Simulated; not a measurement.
# Ta6Se8, a composed functional: a self-consistent calculation at fixed positions

Program: an electronic-structure code (development build), plane waves with its own PAW datasets. The cell is a known structure type with other elements put in, at an estimated volume. It was generated, and needn't be a real material.

## Input

Lengths are in Å, energies in eV and positions fractional. Keys for the starting density, mixing and convergence are left out.

```yaml
crystal:
  lattice:
    - [9.836523, 0.0, 0.0]
    - [-4.918261, 8.518684, 0.0]
    - [0.0, 0.0, 3.56424]
  atoms:
    - { symbol: Ta, position: [0.4875, 0.1214, 0.25] }
    - { symbol: Ta, position: [0.3661, 0.4875, 0.75] }
    - { symbol: Ta, position: [0.8786, 0.3661, 0.25] }
    - { symbol: Ta, position: [0.5125, 0.8786, 0.75] }
    - { symbol: Ta, position: [0.6339, 0.5125, 0.25] }
    - { symbol: Ta, position: [0.1214, 0.6339, 0.75] }
    - { symbol: Se, position: [0.3473, 0.2967, 0.25] }
    - { symbol: Se, position: [0.0506, 0.3473, 0.75] }
    - { symbol: Se, position: [0.7033, 0.0506, 0.25] }
    - { symbol: Se, position: [0.6527, 0.7033, 0.75] }
    - { symbol: Se, position: [0.9494, 0.6527, 0.25] }
    - { symbol: Se, position: [0.2967, 0.9494, 0.75] }
    - { symbol: Se, position: [0.3333, 0.6666, 0.25] }
    - { symbol: Se, position: [0.6667, 0.3333, 0.75] }
kpoints:
  mp_grid: { grid: [2, 2, 5], shift: [0.0, 0.0, 0.0] }
magnetization:
  spin_polarized: false
scf:
  occupations: { method: fermi_dirac }
  lower_state_search: "off"
hamiltonian:
  pseudopotentials: { kind: paw }
  xc: { exchange: rpw86, correlation: none }
basis:
  ecutwfc: 420
```

## Result

- Free energy: -102965.3978 eV per cell, -7354.6713 eV per atom (its zero depends on the PAW datasets)
- Energy extrapolated to zero smearing: -102965.3227 eV per cell
- Valence electrons: 206
- k-points at the start of the run: 12
- Spin: not polarised

Electrons near each atom are the smooth valence density's integral over a sphere (radii in Å: Ta 1.40, Se 1.40). The spheres may overlap, only waves up to 11 Å⁻¹ are summed, and the values aren't ionic charges.

| Atom | Electrons |
|---|---|
| Ta 1 | 11.42 |
| Ta 2 | 11.42 |
| Ta 3 | 11.42 |
| Ta 4 | 11.42 |
| Ta 5 | 11.42 |
| Ta 6 | 11.42 |
| Se 7 | 15.40 |
| Se 8 | 15.40 |
| Se 9 | 15.40 |
| Se 10 | 15.40 |
| Se 11 | 15.40 |
| Se 12 | 15.40 |
| Se 13 | 15.57 |
| Se 14 | 15.57 |

Long-wave Fourier components of the smooth valence density, as its integral over the cell times exp(-iG·r), in electrons:

| h k l | d, Å | Re | Im |
|---|---|---|---|
| 0 1 0 | 8.519 | -34.5 | 0.00 |
| 1 0 0 | 8.519 | -34.5 | 0.00 |
| 1 -1 0 | 8.519 | -34.5 | 0.00 |
| 1 1 0 | 4.918 | -13.6 | 0.01 |
| 1 -2 0 | 4.918 | -13.6 | -0.02 |
| 2 -1 0 | 4.918 | -13.6 | -0.01 |
| 0 2 0 | 4.259 | -5.74 | -0.01 |
| 2 0 0 | 4.259 | -5.75 | 0.00 |
| 2 -2 0 | 4.259 | -5.74 | 0.01 |
| 0 1 1 | 3.288 | -10.2 | 0.01 |
| 0 1 -1 | 3.288 | 10.2 | -0.01 |
| 1 0 1 | 3.288 | 10.2 | 0.00 |
| 1 0 -1 | 3.288 | -10.2 | 0.00 |
| 1 -1 1 | 3.288 | -10.2 | -0.01 |

This state isn't known to be the ground state.
